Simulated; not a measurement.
# Y4Cd4As6, PBE: a self-consistent calculation at fixed positions

Program: an electronic-structure code (development build), plane waves with its own PAW datasets. The cell is a known structure type with other elements put in, at an estimated volume. It was generated, and needn't be a real material.

## Input

Lengths are in Å, energies in eV and positions fractional. Keys for the starting density, mixing and convergence are left out.

```yaml
crystal:
  lattice:
    - [0.0, 4.369443, 0.0]
    - [8.061597, -2.184721, 0.0]
    - [-0.860667, 2.184721, -9.726173]
  atoms:
    - { symbol: "Y", position: [0.26879, 0.86694, 0.32936] }
    - { symbol: "Y", position: [0.73121, 0.13306, 0.67064] }
    - { symbol: "Y", position: [0.39372, 0.74016, 0.95272] }
    - { symbol: "Y", position: [0.60628, 0.25984, 0.04728] }
    - { symbol: Cd, position: [0.04587, 0.77647, 0.68473] }
    - { symbol: Cd, position: [0.95413, 0.22353, 0.31527] }
    - { symbol: Cd, position: [0.40805, 0.47457, 0.65847] }
    - { symbol: Cd, position: [0.59195, 0.52543, 0.34153] }
    - { symbol: As, position: [0.08043, 0.04242, 0.88156] }
    - { symbol: As, position: [0.91957, 0.95758, 0.11844] }
    - { symbol: As, position: [0.15973, 0.50411, 0.18465] }
    - { symbol: As, position: [0.84027, 0.49589, 0.81535] }
    - { symbol: As, position: [0.37301, 0.21705, 0.47103] }
    - { symbol: As, position: [0.62699, 0.78295, 0.52897] }
kpoints:
  mp_grid: { grid: [4, 3, 2], shift: [0.5, 0.0, 0.5] }
magnetization:
  spin_polarized: false
scf:
  occupations: { method: fermi_dirac }
  lower_state_search: "off"
hamiltonian:
  pseudopotentials: { kind: paw }
  xc: pbe
basis:
  ecutwfc: 420
```

## Result

- Free energy: -77557.7427 eV per cell, -5539.8388 eV per atom (its zero depends on the PAW datasets)
- Energy extrapolated to zero smearing: -77557.6088 eV per cell
- Valence electrons: 214
- k-points at the start of the run: 12
- Spin: not polarised

Electrons near each atom are the smooth valence density's integral over a sphere (radii in Å: Y 1.40, Cd 1.40, As 1.40). The spheres may overlap, only waves up to 11 Å⁻¹ are summed, and the values aren't ionic charges.

| Atom | Electrons |
|---|---|
| Y 1 | 8.80 |
| Y 2 | 8.80 |
| Y 3 | 8.76 |
| Y 4 | 8.76 |
| Cd 5 | 18.84 |
| Cd 6 | 18.84 |
| Cd 7 | 18.82 |
| Cd 8 | 18.82 |
| As 9 | 14.10 |
| As 10 | 14.10 |
| As 11 | 14.14 |
| As 12 | 14.14 |
| As 13 | 14.18 |
| As 14 | 14.18 |

Long-wave Fourier components of the smooth valence density, as its integral over the cell times exp(-iG·r), in electrons:

| h k l | d, Å | Re | Im |
|---|---|---|---|
| 0 0 1 | 9.726 | -22.1 | 0.00 |
| 0 1 0 | 8.030 | -14.2 | 0.00 |
| 0 1 -1 | 6.479 | 33.8 | 0.00 |
| 0 1 1 | 5.941 | -7.41 | 0.00 |
| 0 0 2 | 4.863 | -23.9 | 0.00 |
| 0 1 -2 | 4.332 | 9.62 | 0.00 |
| 1 0 0 | 4.140 | 8.26 | 0.00 |
| 1 -1 1 | 4.140 | 8.26 | 0.00 |
| 1 0 1 | 4.101 | 28.9 | 0.00 |
| 1 -1 0 | 4.101 | 28.9 | 0.00 |
| 0 2 0 | 4.015 | 7.42 | 0.00 |
| 0 1 2 | 4.006 | 42.8 | 0.00 |
| 0 2 -1 | 3.832 | 28.6 | 0.00 |
| 0 2 1 | 3.601 | 27.5 | 0.00 |

This state isn't known to be the ground state.
